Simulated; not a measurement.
# Ag2Ho2, PBE: a self-consistent calculation at fixed positions

Program: an electronic-structure code (development build), plane waves with its own PAW datasets. The cell matches entry 1509379 of the Crystallography Open Database, at 0.973 times its volume per atom.

## Input

Lengths are in Å, energies in eV and positions fractional. Keys for the starting density, mixing and convergence are left out.

```yaml
crystal:
  lattice:
    - [3.55393713, 3.55393713, 0.0]
    - [0.0, 3.55393713, 3.55393713]
    - [3.55393713, 0.0, 3.55393713]
  atoms:
    - { symbol: Ag, position: [0.0, 0.0, 0.0] }
    - { symbol: Ag, position: [0.5, 0.5, 0.5] }
    - { symbol: Ho, position: [0.25, 0.25, 0.25], spin: 4.0 }
    - { symbol: Ho, position: [0.75, 0.75, 0.75], spin: -4.0 }
kpoints:
  mp_grid: { grid: [5, 5, 5], shift: [0.0, 0.0, 0.0] }
magnetization:
  spin_polarized: true
scf:
  occupations: { method: methfessel_paxton, width: 0.0283 }
hamiltonian:
  pseudopotentials: { kind: paw }
  xc: pbe
basis:
  ecutwfc: 420
```

## Result

- Free energy: -37820.8788 eV per cell, -9455.2197 eV per atom (its zero depends on the PAW datasets)
- Energy extrapolated to zero smearing: -37820.8783 eV per cell
- Valence electrons: 80
- k-points at the start of the run: 63 (the crystal's symmetry wasn't imposed)
- Spin: collinear
- Total spin moment of the cell: about 0.0 μB

Electrons near each atom are the smooth valence density's integral over a sphere (radii in Å: Ag 1.40, Ho 1.40). The spheres may overlap, only waves up to 11 Å⁻¹ are summed, and the values aren't ionic charges. The spin moments are the program's own, from other spheres that don't overlap.

| Atom | Electrons | Spin moment, μB |
|---|---|---|
| Ag 1 | 18.18 | 0.00 |
| Ag 2 | 18.18 | 0.00 |
| Ho 3 | 18.92 | 3.53 |
| Ho 4 | 18.92 | -3.53 |

Long-wave Fourier components of the smooth valence density, as its integral over the cell times exp(-iG·r), in electrons:

| h k l | d, Å | Re | Im |
|---|---|---|---|
| 1 1 0 | 3.554 | -1.78 | 0.00 |
| 0 1 1 | 3.554 | -1.78 | 0.00 |
| 1 0 1 | 3.554 | -1.78 | 0.00 |
| 1 2 1 | 2.513 | 45.3 | 0.00 |
| 2 1 1 | 2.513 | 45.3 | 0.00 |
| 0 1 -1 | 2.513 | 45.3 | 0.00 |
| 1 0 -1 | 2.513 | 45.3 | 0.00 |
| 1 -1 0 | 2.513 | 45.3 | 0.00 |
| 1 1 2 | 2.513 | 45.3 | 0.00 |
| 0 2 0 | 2.052 | -2.38 | 0.00 |
| 2 0 0 | 2.052 | -2.38 | 0.00 |
| 2 2 2 | 2.052 | -2.38 | 0.00 |
| 0 0 2 | 2.052 | -2.38 | 0.00 |
| 2 2 0 | 1.777 | 29.9 | 0.00 |

This state isn't known to be the ground state. An open f shell has many self-consistent states, and a run often ends in a higher one.
